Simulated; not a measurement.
# Ba2Cd2Sn2F2, HSE06: a self-consistent calculation at fixed positions

Program: an electronic-structure code (development build), plane waves with its own PAW datasets. The cell is a known structure type with other elements put in, at an estimated volume. It was generated, and needn't be a real material.

## Input

Lengths are in Å, energies in eV and positions fractional. Keys for the starting density, mixing and convergence are left out.

```yaml
crystal:
  lattice:
    - [4.478413, 0.0, 0.0]
    - [0.0, 4.478413, 0.0]
    - [0.0, 0.0, 9.525625]
  atoms:
    - { symbol: Ba, position: [0.25, 0.25, 0.35865] }
    - { symbol: Ba, position: [0.75, 0.75, 0.64135] }
    - { symbol: Cd, position: [0.25, 0.75, 0.0] }
    - { symbol: Cd, position: [0.75, 0.25, 0.0] }
    - { symbol: Sn, position: [0.25, 0.25, 0.81486] }
    - { symbol: Sn, position: [0.75, 0.75, 0.18514] }
    - { symbol: F, position: [0.25, 0.75, 0.5] }
    - { symbol: F, position: [0.75, 0.25, 0.5] }
kpoints:
  mp_grid: { grid: [3, 3, 1], shift: [0, 0, 0] }
magnetization:
  spin_polarized: false
scf:
  occupations: { method: fermi_dirac }
hamiltonian:
  pseudopotentials: { kind: paw }
  xc: hse06
basis:
  ecutwfc: 420
```

## Result

The hybrid ran on the mesh above. Its free energy and density were then corrected to a 4×4×2 mesh, by adding the change that a PBE run showed between the two meshes.

- Free energy: -42105.3576 eV per cell, -5263.1697 eV per atom (its zero depends on the PAW datasets)
- Valence electrons: 102
- k-points at the start of the run: 3
- Spin: not polarised

Electrons near each atom are the smooth valence density's integral over a sphere (radii in Å: Ba 1.40, Cd 1.40, Sn 1.40, F 0.96). The spheres may overlap, only waves up to 11 Å⁻¹ are summed, and the values aren't ionic charges.

| Atom | Electrons |
|---|---|
| Ba 1 | 7.37 |
| Ba 2 | 7.37 |
| Cd 3 | 18.84 |
| Cd 4 | 18.84 |
| Sn 5 | 12.34 |
| Sn 6 | 12.34 |
| F 7 | 6.75 |
| F 8 | 6.75 |

Long-wave Fourier components of the smooth valence density, as its integral over the cell times exp(-iG·r), in electrons:

| h k l | d, Å | Re | Im |
|---|---|---|---|
| 0 0 1 | 9.526 | 23.8 | 0.00 |
| 0 0 2 | 4.763 | 28.8 | 0.00 |
| 0 1 1 | 4.053 | 10.5 | 0.00 |
| 0 1 -1 | 4.053 | -10.5 | 0.00 |
| 1 0 1 | 4.053 | 10.5 | 0.00 |
| 1 0 -1 | 4.053 | -10.5 | 0.00 |
| 0 1 2 | 3.263 | 20.4 | 0.00 |
| 0 1 -2 | 3.263 | -20.4 | 0.00 |
| 1 0 2 | 3.263 | 20.4 | 0.00 |
| 1 0 -2 | 3.263 | -20.4 | 0.00 |
| 0 0 3 | 3.175 | 7.24 | 0.00 |
| 1 1 0 | 3.167 | 14.7 | 0.00 |
| 1 -1 0 | 3.167 | -14.7 | 0.00 |
| 1 1 1 | 3.005 | 13.7 | 0.00 |

This state isn't known to be the ground state.
